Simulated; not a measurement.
# BiCm, PBE: a self-consistent calculation at fixed positions

Program: an electronic-structure code (development build), plane waves with its own PAW datasets. The cell matches entry 1527406 of the Crystallography Open Database, at 1.025 times its volume per atom.

## Input

Lengths are in Å, energies in eV and positions fractional. Keys for the starting density, mixing and convergence are left out.

```yaml
crystal:
  lattice:
    - [0.0, 3.190466, 3.190466]
    - [3.190466, 0.0, 3.190466]
    - [3.190466, 3.190466, 0.0]
  atoms:
    - { symbol: Bi, position: [0.0, 0.0, 0.0] }
    - { symbol: Cm, position: [0.5, 0.5, 0.5] }
kpoints:
  mp_grid: { grid: [5, 5, 5], shift: [0.0, 0.0, 0.0] }
magnetization:
  spin_polarized: false
scf:
  occupations: { method: fermi_dirac }
  lower_state_search: "off"
hamiltonian:
  pseudopotentials: { kind: paw }
  xc: pbe
basis:
  ecutwfc: 420
```

## Result

- Free energy: -28587.5309 eV per cell, -14293.7655 eV per atom (its zero depends on the PAW datasets)
- Energy extrapolated to zero smearing: -28587.1502 eV per cell
- Valence electrons: 33
- k-points at the start of the run: 10
- Spin: not polarised

Electrons near each atom are the smooth valence density's integral over a sphere (radii in Å: Bi 1.40, Cm 1.40). The spheres may overlap, only waves up to 11 Å⁻¹ are summed, and the values aren't ionic charges.

| Atom | Electrons |
|---|---|
| Bi 1 | 13.04 |
| Cm 2 | 15.45 |

Long-wave Fourier components of the smooth valence density, as its integral over the cell times exp(-iG·r), in electrons:

| h k l | d, Å | Re | Im |
|---|---|---|---|
| 0 1 0 | 3.684 | -1.88 | 0.00 |
| 1 0 0 | 3.684 | -1.88 | 0.00 |
| 1 1 1 | 3.684 | -1.88 | 0.00 |
| 0 0 1 | 3.684 | -1.88 | 0.00 |
| 0 1 1 | 3.191 | 18.6 | 0.00 |
| 1 0 1 | 3.191 | 18.6 | 0.00 |
| 1 1 0 | 3.191 | 18.6 | 0.00 |
| 1 1 2 | 2.256 | 12.1 | 0.00 |
| 1 -1 0 | 2.256 | 12.1 | 0.00 |
| 0 1 -1 | 2.256 | 12.1 | 0.00 |
| 1 0 -1 | 2.256 | 12.1 | 0.00 |
| 1 2 1 | 2.256 | 12.1 | 0.00 |
| 2 1 1 | 2.256 | 12.1 | 0.00 |
| 0 1 2 | 1.924 | -1.19 | 0.00 |

This state isn't known to be the ground state.
